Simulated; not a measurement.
# MnSnF2S4, PBEsol with spin-orbit coupling: a self-consistent calculation at fixed positions

Program: an electronic-structure code (development build), plane waves with its own PAW datasets. The cell is a known structure type with other elements put in, then strained and with its atoms displaced. It was generated, and needn't be a real material.

## Input

Lengths are in Å, energies in eV and positions fractional. Keys for the starting density, mixing and convergence are left out.

```yaml
crystal:
  lattice:
    - [4.408592, 4.482816, 0.052042]
    - [4.391309, -4.465788, 0.006899]
    - [4.37699, -0.013878, -4.4131]
  atoms:
    - { symbol: Mn, position: [0.002477, 0.045821, 0.484233], spin: 4.5, spin_axis: [0.64965, 0.20988, -0.73069] }
    - { symbol: Sn, position: [0.293335, 0.727602, 0.953389] }
    - { symbol: F, position: [0.760972, 0.12919, 0.04588] }
    - { symbol: F, position: [0.54528, 0.458745, 0.504483] }
    - { symbol: S, position: [0.581202, 0.809995, 0.979316] }
    - { symbol: S, position: [0.132536, 0.379497, 0.014444] }
    - { symbol: S, position: [0.336995, 0.088112, 0.57371] }
    - { symbol: S, position: [0.919862, 0.675445, 0.447005] }
kpoints:
  mp_grid: { grid: [4, 4, 4], shift: [0.0, 0.0, 0.5] }
magnetization:
  noncollinear: true
  spin_orbit: true
scf:
  occupations: { method: fermi_dirac }
hamiltonian:
  pseudopotentials: { kind: paw_fr }
  xc: pbesol
basis:
  ecutwfc: 420
```

## Result

- Free energy: -14953.4365 eV per cell, -1869.1796 eV per atom (its zero depends on the PAW datasets)
- Energy extrapolated to zero smearing: -14953.3402 eV per cell
- Valence electrons: 67
- k-points at the start of the run: 64
- Spin: spinor wavefunctions
- Total spin moment of the cell: about (1.0, 0.6, -0.4) μB

Electrons near each atom are the smooth valence density's integral over a sphere (radii in Å: Mn 1.40, Sn 1.40, F 0.96, S 1.32). The spheres may overlap, only waves up to 11 Å⁻¹ are summed, and the values aren't ionic charges. The spin moments are the program's own, under a smooth weight round each atom that overlaps its neighbours', so an atom can show some of a neighbour's spin and they needn't add up to the total.

| Atom | Electrons | Spin moment (x, y, z), μB |
|---|---|---|
| Mn 1 | 14.08 | 2.73, 1.59, -0.98 |
| Sn 2 | 13.17 | -0.02, -0.01, 0.01 |
| F 3 | 6.48 | -0.32, -0.18, 0.11 |
| F 4 | 6.49 | -0.31, -0.18, 0.11 |
| S 5 | 5.60 | -0.17, -0.10, 0.06 |
| S 6 | 5.37 | -0.14, -0.08, 0.05 |
| S 7 | 5.26 | -0.24, -0.14, 0.09 |
| S 8 | 4.94 | -0.41, -0.24, 0.15 |

Long-wave Fourier components of the smooth valence density, as its integral over the cell times exp(-iG·r), in electrons:

| h k l | d, Å | Re | Im |
|---|---|---|---|
| 1 0 0 | 5.169 | 4.65 | -5.35 |
| 0 1 0 | 5.122 | 9.14 | 3.67 |
| 0 1 1 | 5.115 | -9.52 | 10.4 |
| 1 0 1 | 5.094 | -4.71 | -10.8 |
| 1 -1 0 | 4.474 | 4.10 | 8.90 |
| 0 0 1 | 4.442 | -1.67 | 0.81 |
| 1 1 1 | 4.400 | -1.03 | 3.64 |
| 1 -1 -1 | 3.168 | -26.5 | 20.0 |
| 1 1 0 | 3.145 | 18.7 | -2.16 |
| 2 0 1 | 3.143 | -27.7 | -3.45 |
| 1 -1 1 | 3.137 | -24.7 | 15.7 |
| 0 2 1 | 3.131 | -24.3 | 2.05 |
| 1 1 2 | 3.108 | 19.8 | 2.33 |
| 2 -1 0 | 2.705 | 6.27 | 7.67 |

This state isn't known to be the ground state.
